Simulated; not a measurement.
# SrTl, r2SCAN: a self-consistent calculation at fixed positions

Program: an electronic-structure code (development build), plane waves with its own PAW datasets. The cell is strained, with displaced atoms. It was generated, and needn't be a real material.

## Input

Lengths are in Å, energies in eV and positions fractional. Keys for the starting density, mixing and convergence are left out.

```yaml
crystal:
  lattice:
    - [4.059053, -0.016512, 0.035813]
    - [-0.016512, 4.124094, -0.012052]
    - [0.035813, -0.012052, 4.099635]
  atoms:
    - { symbol: Sr, position: [0.046954, 0.01339, 0.008316] }
    - { symbol: Tl, position: [0.544052, 0.511061, 0.46222] }
kpoints:
  mp_grid: { grid: [5, 5, 5], shift: [0.5, 0.0, 0.0] }
magnetization:
  spin_polarized: false
scf:
  occupations: { method: fermi_dirac, width: 0.0656 }
  lower_state_search: "off"
hamiltonian:
  pseudopotentials: { kind: paw }
  xc: r2scan
basis:
  ecutwfc: 500
```

## Result

- Free energy: -15014.6931 eV per cell, -7507.3466 eV per atom (its zero depends on the PAW datasets)
- Energy extrapolated to zero smearing: -15014.6855 eV per cell
- Valence electrons: 23
- k-points at the start of the run: 63
- Spin: not polarised

Electrons near each atom are the smooth valence density's integral over a sphere (radii in Å: Sr 1.40, Tl 1.40). The spheres may overlap, only waves up to 11 Å⁻¹ are summed, and the values aren't ionic charges.

| Atom | Electrons |
|---|---|
| Sr 1 | 8.00 |
| Tl 2 | 11.32 |

Long-wave Fourier components of the smooth valence density, as its integral over the cell times exp(-iG·r), in electrons:

| h k l | d, Å | Re | Im |
|---|---|---|---|
| 0 1 0 | 4.124 | -2.96 | 0.11 |
| 0 0 1 | 4.099 | -2.70 | -2.48 |
| 1 0 0 | 4.059 | -2.82 | 0.69 |
| 0 1 -1 | 2.916 | 10.8 | -2.17 |
| 1 0 1 | 2.910 | 10.8 | -1.76 |
| 1 -1 0 | 2.904 | 10.8 | -2.29 |
| 0 1 1 | 2.899 | 10.9 | 0.52 |
| 1 1 0 | 2.881 | 10.2 | -3.84 |
| 1 0 -1 | 2.859 | 9.85 | -4.24 |
| 1 -1 1 | 2.389 | -1.76 | -1.05 |
| 1 1 1 | 2.366 | -1.91 | -0.87 |
| 1 -1 -1 | 2.351 | -1.17 | 1.61 |
| 1 1 -1 | 2.348 | -0.97 | 1.66 |
| 0 2 0 | 2.062 | 6.47 | -0.98 |

This state isn't known to be the ground state.
